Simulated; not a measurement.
# LuMoNi2O8, revPBE with spin-orbit coupling: a self-consistent calculation at fixed positions

Program: an electronic-structure code (development build), plane waves with its own PAW datasets. The cell is a known structure type with other elements put in, at an estimated volume. It was generated, and needn't be a real material.

## Input

Lengths are in Å, energies in eV and positions fractional. Keys for the starting density, mixing and convergence are left out.

```yaml
crystal:
  lattice:
    - [3.904602, 2.50877, 0.0]
    - [3.904602, -2.50877, 0.0]
    - [0.619182, 0.0, -7.407702]
  atoms:
    - { symbol: Lu, position: [0.0, 0.0, 0.0] }
    - { symbol: Mo, position: [0.0, 0.0, 0.5] }
    - { symbol: Ni, position: [0.6294, 0.6294, 0.7101] }
    - { symbol: Ni, position: [0.3706, 0.3706, 0.2899] }
    - { symbol: O, position: [0.2852, 0.7632, 0.6877] }
    - { symbol: O, position: [0.2368, 0.7148, 0.3123] }
    - { symbol: O, position: [0.7148, 0.2368, 0.3123] }
    - { symbol: O, position: [0.7632, 0.2852, 0.6877] }
    - { symbol: O, position: [0.7652, 0.7652, 0.5608] }
    - { symbol: O, position: [0.2348, 0.2348, 0.4392] }
    - { symbol: O, position: [0.6862, 0.6862, 0.8878] }
    - { symbol: O, position: [0.3138, 0.3138, 0.1122] }
kpoints:
  mp_grid: { grid: [4, 4, 3], shift: [0.5, 0.5, 0.5] }
magnetization:
  noncollinear: true
  spin_orbit: true
scf:
  occupations: { method: fermi_dirac }
hamiltonian:
  pseudopotentials: { kind: paw_fr }
  xc: revpbe
total_charge: -1
basis:
  ecutwfc: 420
```

## Result

- Free energy: -35923.1524 eV per cell, -2993.5960 eV per atom (its zero depends on the PAW datasets)
- Energy extrapolated to zero smearing: -35923.0339 eV per cell
- Valence electrons: 124
- k-points at the start of the run: 16
- Spin: spinor wavefunctions, with every site's spin moment under 0.01 μB

Electrons near each atom are the smooth valence density's integral over a sphere (radii in Å: Lu 1.40, Mo 1.40, Ni 1.38, O 0.95). The spheres may overlap, only waves up to 11 Å⁻¹ are summed, and the values aren't ionic charges.

| Atom | Electrons |
|---|---|
| Lu 1 | 22.52 |
| Mo 2 | 14.20 |
| Ni 3 | 24.46 |
| Ni 4 | 24.46 |
| O 5 | 6.16 |
| O 6 | 6.16 |
| O 7 | 6.16 |
| O 8 | 6.16 |
| O 9 | 6.18 |
| O 10 | 6.18 |
| O 11 | 6.12 |
| O 12 | 6.12 |

Long-wave Fourier components of the smooth valence density, as its integral over the cell times exp(-iG·r), in electrons:

| h k l | d, Å | Re | Im |
|---|---|---|---|
| 0 0 1 | 7.408 | -8.57 | 0.00 |
| 0 1 0 | 4.217 | 4.57 | 0.00 |
| 1 0 0 | 4.217 | 4.57 | 0.00 |
| 1 1 0 | 3.891 | 29.4 | 0.00 |
| 0 1 1 | 3.738 | -19.0 | 0.00 |
| 1 0 1 | 3.738 | -19.0 | 0.00 |
| 0 0 2 | 3.704 | -2.73 | 0.00 |
| 0 1 -1 | 3.596 | 41.3 | 0.00 |
| 1 0 -1 | 3.596 | 41.3 | 0.00 |
| 1 1 1 | 3.569 | 43.7 | 0.00 |
| 1 1 -1 | 3.332 | -29.3 | 0.00 |
| 0 1 2 | 2.847 | 47.6 | 0.00 |
| 1 0 2 | 2.847 | 47.6 | 0.00 |
| 1 1 2 | 2.802 | -2.85 | 0.00 |

This state isn't known to be the ground state.
